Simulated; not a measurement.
# P2SrMn2, r2SCAN with spin-orbit coupling: a self-consistent calculation at fixed positions

Program: an electronic-structure code (development build), plane waves with its own PAW datasets. The cell is a known structure type with other elements put in, at an estimated volume. It was generated, and needn't be a real material.

## Input

Lengths are in Å, energies in eV and positions fractional. Keys for the starting density, mixing and convergence are left out.

```yaml
crystal:
  lattice:
    - [0.0, 3.899053, 0.0]
    - [3.899053, 0.0, 0.0]
    - [1.949527, 1.949527, -5.965737]
  atoms:
    - { symbol: P, position: [0.3525, 0.3525, 0.295] }
    - { symbol: P, position: [0.6475, 0.6475, 0.705] }
    - { symbol: Sr, position: [0.0, 0.0, 0.0] }
    - { symbol: Mn, position: [0.75, 0.25, 0.5], spin: 4.5, spin_axis: [0.29664, 0.29664, -0.90775] }
    - { symbol: Mn, position: [0.25, 0.75, 0.5], spin: 4.5, spin_axis: [0.29664, 0.29664, -0.90775] }
kpoints:
  mp_grid: { grid: [5, 5, 3], shift: [0.5, 0.5, 0.5] }
magnetization:
  noncollinear: true
  spin_orbit: true
scf:
  occupations: { method: fermi_dirac }
hamiltonian:
  pseudopotentials: { kind: paw_fr }
  xc: r2scan
basis:
  ecutwfc: 500
```

## Result

- Free energy: -12879.0612 eV per cell, -2575.8122 eV per atom (its zero depends on the PAW datasets)
- Energy extrapolated to zero smearing: -12879.0523 eV per cell
- Valence electrons: 50
- k-points at the start of the run: 75 (the crystal's symmetry wasn't imposed)
- Spin: spinor wavefunctions
- Total spin moment of the cell: about (0.0, 0.0, 0.0) μB

Electrons near each atom are the smooth valence density's integral over a sphere (radii in Å: P 1.39, Sr 1.40, Mn 1.40). The spheres may overlap, only waves up to 11 Å⁻¹ are summed, and the values aren't ionic charges. The spin moments are the program's own, under a smooth weight round each atom that overlaps its neighbours', so an atom can show some of a neighbour's spin and they needn't add up to the total.

| Atom | Electrons | Spin moment (x, y, z), μB |
|---|---|---|
| P 1 | 5.00 | 0.00, 0.00, 0.00 |
| P 2 | 5.00 | 0.00, 0.00, 0.00 |
| Sr 3 | 8.01 | 0.00, 0.00, 0.00 |
| Mn 4 | 14.86 | 0.93, 0.93, -2.85 |
| Mn 5 | 14.86 | -0.93, -0.93, 2.85 |

Long-wave Fourier components of the smooth valence density, as the integral over the cell of the density times exp(-iG·r), in electrons:

| h k l | d, Å | Re | Im |
|---|---|---|---|
| 0 0 1 | 5.966 | -21.4 | 0.00 |
| 0 1 1 | 3.706 | 2.51 | 0.00 |
| 1 0 1 | 3.706 | 2.51 | 0.00 |
| 0 1 0 | 3.706 | 2.51 | 0.00 |
| 1 0 0 | 3.706 | 2.51 | 0.00 |
| 0 0 2 | 2.983 | 22.2 | 0.00 |
| 0 1 2 | 2.784 | 7.04 | 0.00 |
| 1 0 2 | 2.784 | 7.04 | 0.00 |
| 0 1 -1 | 2.784 | 7.04 | 0.00 |
| 1 0 -1 | 2.784 | 7.04 | 0.00 |
| 1 -1 0 | 2.757 | -12.5 | 0.00 |
| 1 1 1 | 2.757 | -12.5 | 0.00 |
| 1 1 2 | 2.503 | 21.3 | 0.00 |
| 1 -1 1 | 2.503 | 21.3 | 0.00 |

This state isn't known to be the ground state.
